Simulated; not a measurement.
# Mn2K2Cs4F12, PBE: a self-consistent calculation at fixed positions

Program: an electronic-structure code (development build), plane waves with its own PAW datasets. The cell is a slab in vacuum. It was generated, and needn't be a real material.

## Input

Lengths are in Å, energies in eV and positions fractional. Keys for the starting density, mixing and convergence are left out.

```yaml
crystal:
  lattice:
    - [6.635034, 0.0, 0.0]
    - [3.28358, 5.577469, 0.0]
    - [0.0, 0.0, 18.85919]
  atoms:
    - { symbol: Mn, position: [0.185349, 0.223034, 0.171572] }
    - { symbol: Mn, position: [0.525183, 0.532873, 0.453304] }
    - { symbol: K, position: [0.539951, 0.546663, 0.043592] }
    - { symbol: K, position: [0.87547, 0.889667, 0.318999] }
    - { symbol: Cs, position: [0.556015, 0.512003, 0.24707] }
    - { symbol: Cs, position: [0.871252, 0.882788, 0.523818] }
    - { symbol: Cs, position: [0.869409, 0.877378, 0.10161] }
    - { symbol: Cs, position: [0.196158, 0.236654, 0.389299] }
    - { symbol: F, position: [0.342717, 0.352042, 0.110473] }
    - { symbol: F, position: [0.669041, 0.699681, 0.400715] }
    - { symbol: F, position: [0.045205, 0.074697, 0.238971] }
    - { symbol: F, position: [0.384682, 0.39962, 0.516446] }
    - { symbol: F, position: [0.07878, 0.493125, 0.23312] }
    - { symbol: F, position: [0.367519, 0.84046, 0.521662] }
    - { symbol: F, position: [0.335117, 0.942248, 0.12603] }
    - { symbol: F, position: [0.671259, 0.278564, 0.397421] }
    - { symbol: F, position: [0.480281, 0.100033, 0.236056] }
    - { symbol: F, position: [0.818809, 0.417739, 0.514629] }
    - { symbol: F, position: [0.923551, 0.34576, 0.127036] }
    - { symbol: F, position: [0.261701, 0.67579, 0.402151] }
kpoints:
  mp_grid: { grid: [3, 3, 1], shift: [0.5, 0.0, 0.0] }
magnetization:
  spin_polarized: false
scf:
  occupations: { method: fermi_dirac }
  lower_state_search: "off"
hamiltonian:
  pseudopotentials: { kind: paw }
  xc: pbe
basis:
  ecutwfc: 420
```

## Result

- Free energy: -43270.7043 eV per cell, -2163.5352 eV per atom (its zero depends on the PAW datasets)
- Energy extrapolated to zero smearing: -43270.3098 eV per cell
- Valence electrons: 168
- k-points at the start of the run: 5
- Spin: not polarised

Electrons near each atom are the smooth valence density's integral over a sphere (radii in Å: Mn 1.40, K 1.40, Cs 1.40, F 0.96). The spheres may overlap, only waves up to 11 Å⁻¹ are summed, and the values aren't ionic charges.

| Atom | Electrons |
|---|---|
| Mn 1 | 15.76 |
| Mn 2 | 15.37 |
| K 3 | 7.82 |
| K 4 | 7.85 |
| Cs 5 | 6.69 |
| Cs 6 | 6.68 |
| Cs 7 | 6.67 |
| Cs 8 | 6.69 |
| F 9 | 6.68 |
| F 10 | 6.67 |
| F 11 | 6.67 |
| F 12 | 6.64 |
| F 13 | 6.70 |
| F 14 | 6.61 |
| F 15 | 6.74 |
| F 16 | 6.74 |
| F 17 | 6.67 |
| F 18 | 6.63 |
| F 19 | 6.78 |
| F 20 | 6.73 |

Long-wave Fourier components of the smooth valence density, as its integral over the cell times exp(-iG·r), in electrons:

| h k l | d, Å | Re | Im |
|---|---|---|---|
| 0 0 1 | 18.859 | -31.7 | -91.1 |
| 0 0 2 | 9.430 | 16.1 | -13.7 |
| 0 0 3 | 6.286 | -46.4 | -23.1 |
| 1 0 0 | 5.718 | -13.9 | -10.2 |
| 1 1 0 | 5.687 | 8.42 | -13.2 |
| 0 1 0 | 5.577 | -19.1 | -12.4 |
| 1 0 1 | 5.472 | 2.86 | -14.6 |
| 1 0 -1 | 5.472 | 26.9 | -8.91 |
| 1 1 1 | 5.445 | -27.5 | 5.51 |
| 1 1 -1 | 5.445 | -14.3 | -9.40 |
| 0 1 1 | 5.348 | -2.76 | -12.9 |
| 0 1 -1 | 5.348 | 31.1 | -16.0 |
| 1 0 2 | 4.889 | -43.8 | 0.20 |
| 1 0 -2 | 4.889 | -7.82 | 22.4 |

This state isn't known to be the ground state.
